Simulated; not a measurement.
# FeSnAgS4, r2SCAN: a self-consistent calculation at fixed positions

Program: an electronic-structure code (development build), plane waves with its own PAW datasets. The cell is a crystal's, with a point defect. It was generated, and needn't be a real material.

## Input

Lengths are in Å, energies in eV and positions fractional. Keys for the starting density, mixing and convergence are left out.

```yaml
crystal:
  lattice:
    - [-0.174584, 5.80472, 0.025139]
    - [5.693525, -0.174584, -0.068426]
    - [2.824797, 2.791068, -5.542833]
  atoms:
    - { symbol: Fe, position: [0.961022, 0.996555, 0.994316] }
    - { symbol: Sn, position: [0.499058, 0.493643, 0.012779] }
    - { symbol: Ag, position: [0.267084, 0.772822, 0.472678] }
    - { symbol: S, position: [0.411718, 0.375428, 0.710011] }
    - { symbol: S, position: [0.601946, 0.152148, 0.256044] }
    - { symbol: S, position: [0.875278, 0.881388, 0.736415] }
    - { symbol: S, position: [0.073643, 0.58278, 0.276981] }
kpoints:
  mp_grid: { grid: [4, 4, 3], shift: [0.0, 0.0, 0.0] }
magnetization:
  spin_polarized: false
scf:
  occupations: { method: methfessel_paxton, width: 0.0731 }
  lower_state_search: "off"
hamiltonian:
  pseudopotentials: { kind: paw }
  xc: r2scan
total_charge: -1
basis:
  ecutwfc: 500
```

## Result

- Free energy: -21744.3237 eV per cell, -3106.3320 eV per atom (its zero depends on the PAW datasets)
- Energy extrapolated to zero smearing: -21744.3243 eV per cell
- Valence electrons: 74
- k-points at the start of the run: 26
- Spin: not polarised

Electrons near each atom are the smooth valence density's integral over a sphere (radii in Å: Fe 1.40, Sn 1.40, Ag 1.40, S 1.32). The spheres may overlap, only waves up to 11 Å⁻¹ are summed, and the values aren't ionic charges.

| Atom | Electrons |
|---|---|
| Fe 1 | 15.12 |
| Sn 2 | 12.33 |
| Ag 3 | 18.22 |
| S 4 | 5.22 |
| S 5 | 5.54 |
| S 6 | 5.38 |
| S 7 | 5.22 |

Long-wave Fourier components of the smooth valence density, as its integral over the cell times exp(-iG·r), in electrons:

| h k l | d, Å | Re | Im |
|---|---|---|---|
| 0 0 1 | 5.520 | 6.64 | -3.27 |
| 1 0 0 | 5.148 | 0.45 | -11.4 |
| 1 0 1 | 5.116 | 1.27 | 20.5 |
| 0 1 1 | 5.103 | 2.92 | -13.1 |
| 0 1 0 | 5.006 | 3.97 | 14.3 |
| 1 -1 0 | 4.187 | 7.63 | -0.29 |
| 1 1 1 | 3.941 | 6.82 | 5.74 |
| 1 -1 -1 | 3.373 | 34.5 | -11.4 |
| 1 -1 1 | 3.300 | 32.4 | 16.9 |
| 1 1 2 | 3.224 | 34.5 | -7.44 |
| 1 1 0 | 3.191 | 31.9 | 11.3 |
| 0 1 2 | 3.123 | 0.13 | 15.7 |
| 1 0 -1 | 3.118 | 6.90 | 15.0 |
| 1 0 2 | 3.096 | 5.85 | -7.25 |

This state isn't known to be the ground state.
